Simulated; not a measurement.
# Cl4Pd12, PBE: a self-consistent calculation at fixed positions

Program: an electronic-structure code (development build), plane waves with its own PAW datasets. The cell is disordered. It was generated, and needn't be a real material.

## Input

Lengths are in Å, energies in eV and positions fractional. Keys for the starting density, mixing and convergence are left out.

```yaml
crystal:
  lattice:
    - [6.923235, -0.679337, -0.380744]
    - [-0.787871, 7.10259, -1.090723]
    - [-0.526608, 0.286395, 6.727796]
  atoms:
    - { symbol: Cl, position: [0.780303, 0.953424, 0.13097] }
    - { symbol: Cl, position: [0.838606, 0.846991, 0.766627] }
    - { symbol: Cl, position: [0.938943, 0.374882, 0.439815] }
    - { symbol: Cl, position: [0.937151, 0.15786, 0.936619] }
    - { symbol: Pd, position: [0.576404, 0.156061, 0.305336] }
    - { symbol: Pd, position: [0.221584, 0.297618, 0.246156] }
    - { symbol: Pd, position: [0.763271, 0.416408, 0.067612] }
    - { symbol: Pd, position: [0.571214, 0.354667, 0.671225] }
    - { symbol: Pd, position: [0.398918, 0.055401, 0.895163] }
    - { symbol: Pd, position: [0.508628, 0.837608, 0.519169] }
    - { symbol: Pd, position: [0.217765, 0.372761, 0.829729] }
    - { symbol: Pd, position: [0.078219, 0.053995, 0.531045] }
    - { symbol: Pd, position: [0.096783, 0.807743, 0.080138] }
    - { symbol: Pd, position: [0.824092, 0.697164, 0.389429] }
    - { symbol: Pd, position: [0.159717, 0.710134, 0.676404] }
    - { symbol: Pd, position: [0.528471, 0.685471, 0.91351] }
kpoints:
  mp_grid: { grid: [3, 3, 3], shift: [0.0, 0.0, 0.5] }
magnetization:
  spin_polarized: false
scf:
  occupations: { method: fermi_dirac }
  lower_state_search: "off"
hamiltonian:
  pseudopotentials: { kind: paw }
  xc: pbe
basis:
  ecutwfc: 420
```

## Result

- Free energy: -87982.4183 eV per cell, -5498.9011 eV per atom (its zero depends on the PAW datasets)
- Energy extrapolated to zero smearing: -87981.9812 eV per cell
- Valence electrons: 244
- k-points at the start of the run: 14
- Spin: not polarised

Electrons near each atom are the smooth valence density's integral over a sphere (radii in Å: Cl 1.28, Pd 1.40). The spheres may overlap, only waves up to 11 Å⁻¹ are summed, and the values aren't ionic charges.

| Atom | Electrons |
|---|---|
| Cl 1 | 6.27 |
| Cl 2 | 6.25 |
| Cl 3 | 6.15 |
| Cl 4 | 6.29 |
| Pd 5 | 17.05 |
| Pd 6 | 16.95 |
| Pd 7 | 17.02 |
| Pd 8 | 16.97 |
| Pd 9 | 16.97 |
| Pd 10 | 16.96 |
| Pd 11 | 17.07 |
| Pd 12 | 16.98 |
| Pd 13 | 16.93 |
| Pd 14 | 17.07 |
| Pd 15 | 17.06 |
| Pd 16 | 17.05 |

Long-wave Fourier components of the smooth valence density, as its integral over the cell times exp(-iG·r), in electrons:

| h k l | d, Å | Re | Im |
|---|---|---|---|
| 0 1 0 | 7.028 | 6.41 | -0.21 |
| 1 0 0 | 6.745 | -7.93 | -7.85 |
| 0 0 1 | 6.634 | 3.59 | 11.8 |
| 1 -1 0 | 5.483 | 7.60 | -22.4 |
| 0 1 -1 | 5.173 | 2.91 | 0.30 |
| 1 0 -1 | 5.159 | -29.9 | 9.38 |
| 0 1 1 | 4.538 | -24.6 | -13.5 |
| 1 1 0 | 4.420 | -10.9 | -0.68 |
| 1 0 1 | 4.392 | 21.0 | -20.6 |
| 1 -1 -1 | 4.286 | 5.62 | -3.75 |
| 1 -1 1 | 4.170 | -14.9 | -0.73 |
| 1 1 -1 | 4.043 | 1.35 | -23.0 |
| 0 2 0 | 3.514 | -38.5 | 18.6 |
| 1 -2 0 | 3.429 | -1.13 | 4.22 |

This state isn't known to be the ground state.
